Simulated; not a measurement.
# Cu6N3, BLYP: a self-consistent calculation at fixed positions

Program: an electronic-structure code (development build), plane waves with its own PAW datasets. The cell is a known structure type with other elements put in, at an estimated volume. It was generated, and needn't be a real material.

## Input

Lengths are in Å, energies in eV and positions fractional. Keys for the starting density, mixing and convergence are left out.

```yaml
crystal:
  lattice:
    - [2.43581474, 4.21894183, 0.0]
    - [-2.43580476, 4.21894183, 0.0]
    - [0.0, 0.0, 4.53376753]
  atoms:
    - { symbol: Cu, position: [0.333, 0.667, 0.2491] }
    - { symbol: Cu, position: [0.0, 0.333, 0.2491] }
    - { symbol: Cu, position: [0.667, 0.0, 0.2491] }
    - { symbol: Cu, position: [0.0, 0.667, 0.7509] }
    - { symbol: Cu, position: [0.667, 0.333, 0.7509] }
    - { symbol: Cu, position: [0.333, 0.0, 0.7509] }
    - { symbol: "N", position: [0.3333, 0.3334, 0.5] }
    - { symbol: "N", position: [0.6667, 0.6666, 0.5] }
    - { symbol: "N", position: [0.0, 0.0, 0.0] }
kpoints:
  mp_grid: { grid: [4, 4, 4], shift: [0.0, 0.0, 0.5] }
magnetization:
  spin_polarized: false
scf:
  occupations: { method: cold, width: 0.0555 }
  lower_state_search: "off"
hamiltonian:
  pseudopotentials: { kind: paw }
  xc: blyp
basis:
  ecutwfc: 420
```

## Result

- Free energy: -40955.4113 eV per cell, -4550.6013 eV per atom (its zero depends on the PAW datasets)
- Energy extrapolated to zero smearing: -40955.4079 eV per cell
- Valence electrons: 129
- k-points at the start of the run: 20
- Spin: not polarised

Electrons near each atom are the smooth valence density's integral over a sphere (radii in Å: Cu 1.40, N 1.02). The spheres may overlap, only waves up to 11 Å⁻¹ are summed, and the values aren't ionic charges.

| Atom | Electrons |
|---|---|
| Cu 1 | 19.01 |
| Cu 2 | 19.01 |
| Cu 3 | 19.01 |
| Cu 4 | 19.01 |
| Cu 5 | 19.01 |
| Cu 6 | 19.01 |
| N 7 | 4.94 |
| N 8 | 4.94 |
| N 9 | 4.96 |

Long-wave Fourier components of the smooth valence density, as its integral over the cell times exp(-iG·r), in electrons:

| h k l | d, Å | Re | Im |
|---|---|---|---|
| 0 0 1 | 4.534 | -3.65 | 0.00 |
| 1 1 0 | 4.219 | 0.12 | 0.00 |
| 1 0 0 | 4.219 | 0.12 | 0.00 |
| 0 1 0 | 4.219 | 0.12 | 0.00 |
| 1 0 1 | 3.089 | 6.93 | 0.00 |
| 1 0 -1 | 3.089 | 6.93 | 0.00 |
| 1 1 1 | 3.089 | 6.93 | 0.00 |
| 1 1 -1 | 3.089 | 6.93 | 0.00 |
| 0 1 1 | 3.088 | 6.93 | 0.00 |
| 0 1 -1 | 3.088 | 6.93 | 0.00 |
| 2 1 0 | 2.436 | -30.8 | 0.00 |
| 1 2 0 | 2.436 | -30.8 | 0.00 |
| 1 -1 0 | 2.436 | -30.8 | 0.00 |
| 0 0 2 | 2.267 | -67.3 | 0.00 |

This state isn't known to be the ground state.
